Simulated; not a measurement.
# Ba3Bi3Na3, PBE: a self-consistent calculation at fixed positions

Program: an electronic-structure code (development build), plane waves with its own PAW datasets. The cell is disordered. It was generated, and needn't be a real material.

## Input

Lengths are in Å, energies in eV and positions fractional. Keys for the starting density, mixing and convergence are left out.

```yaml
crystal:
  lattice:
    - [7.465575, 0.454067, -1.879592]
    - [-0.540519, 6.40644, -0.031417]
    - [0.815071, -0.67978, 6.892379]
  atoms:
    - { symbol: Ba, position: [0.06982, 0.33267, 0.076469] }
    - { symbol: Ba, position: [0.795211, 0.856736, 0.157224] }
    - { symbol: Ba, position: [0.507474, 0.269428, 0.887224] }
    - { symbol: Bi, position: [0.75717, 0.451744, 0.471137] }
    - { symbol: Na, position: [0.145895, 0.761809, 0.829865] }
    - { symbol: Na, position: [0.526509, 0.745162, 0.702721] }
    - { symbol: Na, position: [0.846289, 0.043721, 0.654894] }
    - { symbol: Bi, position: [0.140975, 0.336423, 0.565685] }
    - { symbol: Bi, position: [0.361708, 0.970952, 0.353989] }
kpoints:
  mp_grid: { grid: [3, 3, 3], shift: [0.5, 0.5, 0.0] }
magnetization:
  spin_polarized: false
scf:
  occupations: { method: fermi_dirac }
  lower_state_search: "off"
hamiltonian:
  pseudopotentials: { kind: paw }
  xc: pbe
basis:
  ecutwfc: 420
```

## Result

- Free energy: -59498.9379 eV per cell, -6610.9931 eV per atom (its zero depends on the PAW datasets)
- Energy extrapolated to zero smearing: -59498.8283 eV per cell
- Valence electrons: 102
- k-points at the start of the run: 14
- Spin: not polarised

Electrons near each atom are the smooth valence density's integral over a sphere (radii in Å: Ba 1.40, Bi 1.40, Na 1.40). The spheres may overlap, only waves up to 11 Å⁻¹ are summed, and the values aren't ionic charges.

| Atom | Electrons |
|---|---|
| Ba 1 | 7.39 |
| Ba 2 | 7.36 |
| Ba 3 | 7.38 |
| Bi 4 | 12.84 |
| Na 5 | 8.28 |
| Na 6 | 8.35 |
| Na 7 | 8.36 |
| Bi 8 | 12.91 |
| Bi 9 | 12.79 |

Long-wave Fourier components of the smooth valence density, as the integral over the cell of the density times exp(-iG·r), in electrons:

| h k l | d, Å | Re | Im |
|---|---|---|---|
| 1 0 0 | 7.638 | 3.53 | -0.91 |
| 0 0 1 | 6.865 | -18.9 | 9.46 |
| 0 1 0 | 6.385 | 2.06 | -6.47 |
| 1 0 -1 | 5.493 | -0.65 | -4.37 |
| 1 -1 0 | 4.990 | -5.06 | 4.94 |
| 0 1 -1 | 4.971 | 6.24 | 12.3 |
| 1 1 0 | 4.812 | -10.3 | -13.6 |
| 1 0 1 | 4.790 | 1.66 | -2.35 |
| 0 1 1 | 4.427 | 1.96 | 2.13 |
| 1 1 -1 | 4.307 | 15.8 | 8.37 |
| 1 -1 1 | 4.038 | -8.61 | 1.45 |
| 1 -1 -1 | 4.034 | 15.2 | -5.40 |
| 2 0 0 | 3.819 | -7.37 | -3.28 |
| 1 1 1 | 3.654 | -4.25 | 32.7 |

This state isn't known to be the ground state.
